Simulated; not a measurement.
# Rh2LuSi2, PBE0: a self-consistent calculation at fixed positions

Program: an electronic-structure code (development build), plane waves with its own PAW datasets. The cell matches entry 1537999 of the Crystallography Open Database, at 0.972 times its volume per atom.

## Input

Lengths are in Å, energies in eV and positions fractional. Keys for the starting density, mixing and convergence are left out.

```yaml
crystal:
  lattice:
    - [0.0, 3.962353, 0.0]
    - [3.962353, 0.0, 0.0]
    - [1.981177, 1.981177, -4.888553]
  atoms:
    - { symbol: Rh, position: [0.75, 0.25, 0.5], spin: 1.0 }
    - { symbol: Rh, position: [0.25, 0.75, 0.5], spin: -1.0 }
    - { symbol: Lu, position: [0.0, 0.0, 0.0] }
    - { symbol: Si, position: [0.362, 0.362, 0.276] }
    - { symbol: Si, position: [0.638, 0.638, 0.724] }
kpoints:
  mp_grid: { grid: [3, 3, 2], shift: [0, 0, 0] }
magnetization:
  spin_polarized: true
scf:
  occupations: { method: gaussian, width: 0.0825 }
hamiltonian:
  pseudopotentials: { kind: paw }
  xc: pbe0
basis:
  ecutwfc: 420
```

## Result

The hybrid ran on the mesh above. Its free energy and density were then corrected to a 5×5×4 mesh, by adding the change that a PBE run showed between the two meshes.

- Free energy: -28816.9376 eV per cell, -5763.3875 eV per atom (its zero depends on the PAW datasets)
- Valence electrons: 67
- k-points at the start of the run: 8
- Spin: collinear
- Total spin moment of the cell: about 0.1 μB

Electrons near each atom are the smooth valence density's integral over a sphere (radii in Å: Rh 1.40, Lu 1.40, Si 1.40). The spheres may overlap, only waves up to 11 Å⁻¹ are summed, and the values aren't ionic charges. The spin moments are the program's own, from other spheres that don't overlap.

| Atom | Electrons | Spin moment, μB |
|---|---|---|
| Rh 1 | 16.98 | 0.01 |
| Rh 2 | 16.98 | 0.01 |
| Lu 3 | 22.79 | 0.03 |
| Si 4 | 4.28 | 0.00 |
| Si 5 | 4.28 | 0.00 |

Long-wave Fourier components of the smooth valence density, as its integral over the cell times exp(-iG·r), in electrons:

| h k l | d, Å | Re | Im |
|---|---|---|---|
| 0 0 1 | 4.889 | -7.95 | 0.00 |
| 0 1 0 | 3.672 | 16.8 | 0.00 |
| 1 0 0 | 3.672 | 16.8 | 0.00 |
| 1 0 1 | 3.672 | 16.8 | 0.00 |
| 0 1 1 | 3.672 | 16.8 | 0.00 |
| 1 1 1 | 2.802 | -2.11 | 0.00 |
| 1 -1 0 | 2.802 | -2.12 | 0.00 |
| 0 1 2 | 2.517 | 16.3 | 0.00 |
| 0 1 -1 | 2.517 | 16.2 | 0.00 |
| 1 0 2 | 2.517 | 16.3 | 0.00 |
| 1 0 -1 | 2.517 | 16.2 | 0.00 |
| 0 0 2 | 2.444 | 31.4 | 0.00 |
| 1 1 0 | 2.431 | 32.1 | 0.00 |
| 1 1 2 | 2.431 | 32.1 | 0.00 |

This state isn't known to be the ground state.
